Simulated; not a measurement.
# Mn2InSiIr2, a composed functional: a self-consistent calculation at fixed positions

Program: an electronic-structure code (development build), plane waves with its own PAW datasets. The cell is a crystal's, with a point defect. It was generated, and needn't be a real material.

## Input

Lengths are in Å, energies in eV and positions fractional. Keys for the starting density, mixing and convergence are left out.

```yaml
crystal:
  lattice:
    - [-2.9157, 0.02874, 2.970168]
    - [2.96978, -0.118234, 3.024249]
    - [-0.146973, 5.828825, -0.089494]
  atoms:
    - { symbol: Mn, position: [0.004908, 0.985931, 0.99823] }
    - { symbol: Mn, position: [0.474014, 0.474514, 0.494338] }
    - { symbol: In, position: [0.991226, 0.482201, 0.251667] }
    - { symbol: Si, position: [0.455165, 0.012288, 0.770637] }
    - { symbol: Ir, position: [0.004375, 0.991177, 0.519919] }
    - { symbol: Ir, position: [0.497508, 0.493241, 0.984387] }
kpoints:
  mp_grid: { grid: [4, 4, 3], shift: [0.0, 0.5, 0.0] }
magnetization:
  spin_polarized: false
scf:
  occupations: { method: fermi_dirac }
  lower_state_search: "off"
hamiltonian:
  pseudopotentials: { kind: paw }
  xc: { exchange: b88, correlation: lyp }
basis:
  ecutwfc: 420
```

## Result

- Free energy: -37983.6533 eV per cell, -6330.6089 eV per atom (its zero depends on the PAW datasets)
- Energy extrapolated to zero smearing: -37983.4091 eV per cell
- Valence electrons: 81
- k-points at the start of the run: 24
- Spin: not polarised

Electrons near each atom are the smooth valence density's integral over a sphere (radii in Å: Mn 1.40, In 1.40, Si 1.40, Ir 1.40). The spheres may overlap, only waves up to 11 Å⁻¹ are summed, and the values aren't ionic charges.

| Atom | Electrons |
|---|---|
| Mn 1 | 14.51 |
| Mn 2 | 14.39 |
| In 3 | 12.12 |
| Si 4 | 3.92 |
| Ir 5 | 15.96 |
| Ir 6 | 16.02 |

Long-wave Fourier components of the smooth valence density, as its integral over the cell times exp(-iG·r), in electrons:

| h k l | d, Å | Re | Im |
|---|---|---|---|
| 0 0 1 | 5.821 | 0.32 | -5.21 |
| 0 1 0 | 4.233 | -7.34 | -1.97 |
| 1 0 0 | 4.161 | 7.69 | -3.02 |
| 0 1 -1 | 3.520 | 1.07 | -9.25 |
| 1 0 1 | 3.409 | 0.64 | -7.37 |
| 1 0 -1 | 3.362 | -1.03 | 10.3 |
| 0 1 1 | 3.335 | -0.47 | 12.0 |
| 1 1 0 | 2.996 | 31.5 | 3.25 |
| 1 -1 0 | 2.940 | 31.5 | -2.28 |
| 0 0 2 | 2.911 | 30.8 | 0.91 |
| 1 1 -1 | 2.696 | 1.44 | -10.1 |
| 1 -1 1 | 2.678 | 0.82 | 7.11 |
| 1 1 1 | 2.632 | -0.44 | 5.43 |
| 1 -1 -1 | 2.573 | -0.81 | -8.33 |

This state isn't known to be the ground state.
